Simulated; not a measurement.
# I2O4S2Bi2, r2SCAN: a self-consistent calculation at fixed positions

Program: an electronic-structure code (development build), plane waves with its own PAW datasets. The cell is a known structure type with other elements put in, at an estimated volume. It was generated, and needn't be a real material.

## Input

Lengths are in Å, energies in eV and positions fractional. Keys for the starting density, mixing and convergence are left out.

```yaml
crystal:
  lattice:
    - [5.713044, 0.0, 0.0]
    - [2.856522, -6.583674, 0.0]
    - [0.0, 0.0, -5.580732]
  atoms:
    - { symbol: I, position: [0.7445, 0.511, 0.75] }
    - { symbol: I, position: [0.2555, 0.489, 0.25] }
    - { symbol: O, position: [0.247, 0.0, 0.0] }
    - { symbol: O, position: [0.753, 0.0, 0.5] }
    - { symbol: O, position: [0.753, 0.0, 0.0] }
    - { symbol: O, position: [0.247, 0.0, 0.5] }
    - { symbol: S, position: [0.405, 0.19, 0.75] }
    - { symbol: S, position: [0.595, 0.81, 0.25] }
    - { symbol: Bi, position: [0.0739, 0.8522, 0.75] }
    - { symbol: Bi, position: [0.9261, 0.1478, 0.25] }
kpoints:
  mp_grid: { grid: [4, 3, 3], shift: [0.5, 0.5, 0.0] }
magnetization:
  spin_polarized: false
scf:
  occupations: { method: gaussian, width: 0.0283 }
  lower_state_search: "off"
hamiltonian:
  pseudopotentials: { kind: paw }
  xc: r2scan
basis:
  ecutwfc: 500
```

## Result

- Free energy: -43952.9895 eV per cell, -4395.2989 eV per atom (its zero depends on the PAW datasets)
- Energy extrapolated to zero smearing: -43952.9879 eV per cell
- Valence electrons: 100
- k-points at the start of the run: 12
- Spin: not polarised

Electrons near each atom are the smooth valence density's integral over a sphere (radii in Å: I 1.40, O 0.95, S 1.32, Bi 1.40). The spheres may overlap, only waves up to 11 Å⁻¹ are summed, and the values aren't ionic charges.

| Atom | Electrons |
|---|---|
| I 1 | 15.01 |
| I 2 | 15.01 |
| O 3 | 5.56 |
| O 4 | 5.56 |
| O 5 | 5.56 |
| O 6 | 5.56 |
| S 7 | 4.70 |
| S 8 | 4.70 |
| Bi 9 | 12.78 |
| Bi 10 | 12.78 |

Long-wave Fourier components of the smooth valence density, as its integral over the cell times exp(-iG·r), in electrons:

| h k l | d, Å | Re | Im |
|---|---|---|---|
| 0 1 0 | 6.584 | 11.4 | 0.00 |
| 1 0 0 | 5.241 | 12.8 | 0.00 |
| 1 1 0 | 5.241 | 12.8 | 0.00 |
| 0 1 1 | 4.257 | -11.4 | 0.00 |
| 0 1 -1 | 4.257 | 11.4 | 0.00 |
| 1 0 1 | 3.820 | -11.5 | 0.00 |
| 1 0 -1 | 3.820 | 11.5 | 0.00 |
| 1 1 1 | 3.820 | 11.5 | 0.00 |
| 1 1 -1 | 3.820 | -11.5 | 0.00 |
| 1 2 0 | 3.481 | 7.13 | 0.00 |
| 1 -1 0 | 3.481 | 7.13 | 0.00 |
| 0 2 0 | 3.292 | 31.2 | 0.00 |
| 1 2 1 | 2.953 | -39.6 | 0.00 |
| 1 2 -1 | 2.953 | 39.6 | 0.00 |

This state isn't known to be the ground state.
